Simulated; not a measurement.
# Gd2Zn2B2, r2SCAN: a self-consistent calculation at fixed positions

Program: an electronic-structure code (development build), plane waves with its own PAW datasets. The cell is a known structure type with other elements put in, at an estimated volume. It was generated, and needn't be a real material.

## Input

Lengths are in Å, energies in eV and positions fractional. Keys for the starting density, mixing and convergence are left out.

```yaml
crystal:
  lattice:
    - [3.812187, 0.0, 0.0]
    - [0.0, 3.812187, 0.0]
    - [0.0, 0.0, 6.796628]
  atoms:
    - { symbol: Gd, position: [0.25, 0.25, 0.661] }
    - { symbol: Gd, position: [0.75, 0.75, 0.339] }
    - { symbol: Zn, position: [0.75, 0.25, 0.0] }
    - { symbol: Zn, position: [0.25, 0.75, 0.0] }
    - { symbol: B, position: [0.25, 0.25, 0.22] }
    - { symbol: B, position: [0.75, 0.75, 0.78] }
kpoints:
  mp_grid: { grid: [5, 5, 3], shift: [0.5, 0.5, 0.5] }
magnetization:
  spin_polarized: false
scf:
  occupations: { method: fermi_dirac }
  lower_state_search: standard
hamiltonian:
  pseudopotentials: { kind: paw }
  xc: r2scan
basis:
  ecutwfc: 500
```

## Result

- Free energy: -25641.3843 eV per cell, -4273.5641 eV per atom (its zero depends on the PAW datasets)
- Energy extrapolated to zero smearing: -25641.2560 eV per cell
- Valence electrons: 66
- k-points at the start of the run: 38 (the crystal's symmetry wasn't imposed)
- Spin: not polarised

Electrons near each atom are the smooth valence density's integral over a sphere (radii in Å: Gd 1.40, Zn 1.40, B 1.15). The spheres may overlap, only waves up to 11 Å⁻¹ are summed, and the values aren't ionic charges.

| Atom | Electrons |
|---|---|
| Gd 1 | 15.93 |
| Gd 2 | 15.93 |
| Zn 3 | 11.54 |
| Zn 4 | 11.54 |
| B 5 | 2.57 |
| B 6 | 2.57 |

Long-wave Fourier components of the smooth valence density, as its integral over the cell times exp(-iG·r), in electrons:

| h k l | d, Å | Re | Im |
|---|---|---|---|
| 0 0 1 | 6.797 | 6.33 | 0.00 |
| 0 0 2 | 3.398 | 4.43 | 0.00 |
| 0 1 1 | 3.325 | 16.1 | 0.00 |
| 0 1 -1 | 3.325 | -16.1 | 0.00 |
| 1 0 1 | 3.325 | 16.1 | 0.00 |
| 1 0 -1 | 3.325 | -16.1 | 0.00 |
| 1 1 0 | 2.696 | -5.47 | 0.00 |
| 1 -1 0 | 2.696 | 5.48 | 0.00 |
| 0 1 2 | 2.537 | -16.8 | 0.00 |
| 0 1 -2 | 2.537 | 16.8 | 0.00 |
| 1 0 2 | 2.537 | -16.8 | 0.00 |
| 1 0 -2 | 2.537 | 16.8 | 0.00 |
| 1 1 1 | 2.506 | 24.3 | 0.00 |
| 1 1 -1 | 2.506 | 24.3 | 0.00 |

This state isn't known to be the ground state.
